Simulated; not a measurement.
# Zn8Pd4O16Si, a composed functional: a self-consistent calculation at fixed positions

Program: an electronic-structure code (development build), plane waves with its own PAW datasets. The cell is a crystal's, with a point defect. It was generated, and needn't be a real material.

## Input

Lengths are in Å, energies in eV and positions fractional. Keys for the starting density, mixing and convergence are left out.

```yaml
crystal:
  lattice:
    - [-8.158827, 4.271202, 4.095575]
    - [4.118704, -0.025785, 4.199941]
    - [4.132604, 4.417266, -0.039684]
  atoms:
    - { symbol: Zn, position: [0.250801, 0.746371, 0.739616] }
    - { symbol: Zn, position: [0.744977, 0.252672, 0.249852] }
    - { symbol: Zn, position: [0.986361, 0.499231, 0.527725] }
    - { symbol: Zn, position: [0.508421, 0.018833, 0.006446] }
    - { symbol: Zn, position: [0.249861, 0.759237, 0.228934] }
    - { symbol: Zn, position: [0.751726, 0.243643, 0.755008] }
    - { symbol: Zn, position: [0.251255, 0.239187, 0.746789] }
    - { symbol: Zn, position: [0.759724, 0.730391, 0.284169] }
    - { symbol: Pd, position: [0.428027, 0.311894, 0.312749] }
    - { symbol: Pd, position: [0.933589, 0.824239, 0.816834] }
    - { symbol: Pd, position: [0.064013, 0.179868, 0.198414] }
    - { symbol: Pd, position: [0.562264, 0.681742, 0.68288] }
    - { symbol: O, position: [0.11658, 0.355263, 0.378145] }
    - { symbol: O, position: [0.62843, 0.869215, 0.878515] }
    - { symbol: O, position: [0.122231, 0.899007, 0.84052] }
    - { symbol: O, position: [0.62964, 0.370852, 0.390296] }
    - { symbol: O, position: [0.133104, 0.389777, 0.892546] }
    - { symbol: O, position: [0.621803, 0.870046, 0.375256] }
    - { symbol: O, position: [0.364366, 0.61906, 0.124066] }
    - { symbol: O, position: [0.874642, 0.122609, 0.633001] }
    - { symbol: O, position: [0.379225, 0.586087, 0.630748] }
    - { symbol: O, position: [0.869303, 0.120344, 0.135951] }
    - { symbol: O, position: [0.365625, 0.120659, 0.13163] }
    - { symbol: O, position: [0.860206, 0.629394, 0.582517] }
    - { symbol: O, position: [0.118818, 0.877163, 0.383334] }
    - { symbol: O, position: [0.630899, 0.377141, 0.886026] }
    - { symbol: O, position: [0.382543, 0.125236, 0.609119] }
    - { symbol: O, position: [0.884823, 0.618716, 0.110443] }
    - { symbol: Si, position: [0.256167, 0.10822, 0.24349] }
kpoints:
  mp_grid: { grid: [2, 4, 4], shift: [0.0, 0.0, 0.0] }
magnetization:
  spin_polarized: false
scf:
  occupations: { method: fermi_dirac, width: 0.0231 }
  lower_state_search: "off"
hamiltonian:
  pseudopotentials: { kind: paw }
  xc: { exchange: { rpbe: 0.56, pbe: 0.44 }, correlation: pbe }
total_charge: 1
basis:
  ecutwfc: 420
```

## Result

- Free energy: -64190.6909 eV per cell, -2213.4721 eV per atom (its zero depends on the PAW datasets)
- Energy extrapolated to zero smearing: -64190.6770 eV per cell
- Valence electrons: 267
- k-points at the start of the run: 20
- Spin: not polarised

Electrons near each atom are the smooth valence density's integral over a sphere (radii in Å: Zn 1.40, Pd 1.40, O 0.95, Si 1.40). The spheres may overlap, only waves up to 11 Å⁻¹ are summed, and the values aren't ionic charges.

| Atom | Electrons |
|---|---|
| Zn 1 | 11.62 |
| Zn 2 | 11.64 |
| Zn 3 | 11.78 |
| Zn 4 | 11.45 |
| Zn 5 | 11.86 |
| Zn 6 | 11.65 |
| Zn 7 | 11.72 |
| Zn 8 | 12.09 |
| Pd 9 | 19.28 |
| Pd 10 | 18.59 |
| Pd 11 | 19.21 |
| Pd 12 | 18.48 |
| O 13 | 5.74 |
| O 14 | 5.64 |
| O 15 | 5.73 |
| O 16 | 5.70 |
| O 17 | 5.72 |
| O 18 | 5.72 |
| O 19 | 5.73 |
| O 20 | 5.77 |
| O 21 | 5.75 |
| O 22 | 5.71 |
| O 23 | 6.19 |
| O 24 | 5.80 |
| O 25 | 5.94 |
| O 26 | 5.73 |
| O 27 | 5.83 |
| O 28 | 5.75 |
| Si 29 | 8.52 |

Long-wave Fourier components of the smooth valence density, as its integral over the cell times exp(-iG·r), in electrons:

| h k l | d, Å | Re | Im |
|---|---|---|---|
| 1 0 0 | 9.590 | 0.77 | -1.92 |
| 0 0 1 | 5.288 | -4.00 | -2.30 |
| 0 1 0 | 5.096 | 2.77 | -4.98 |
| 1 -1 -1 | 5.003 | -0.74 | 3.34 |
| 1 0 -1 | 4.923 | 4.84 | -3.19 |
| 1 -1 0 | 4.903 | 7.81 | -5.57 |
| 0 1 1 | 4.867 | -2.99 | -4.14 |
| 2 0 0 | 4.795 | -4.75 | 3.22 |
| 1 0 1 | 4.386 | -3.58 | -2.35 |
| 1 1 0 | 4.183 | -0.30 | -1.54 |
| 2 -1 -1 | 4.102 | 4.87 | 4.81 |
| 1 1 1 | 3.885 | 0.16 | 8.06 |
| 2 -1 0 | 3.880 | 0.94 | -4.72 |
| 2 0 -1 | 3.820 | -2.51 | -4.99 |

This state isn't known to be the ground state.
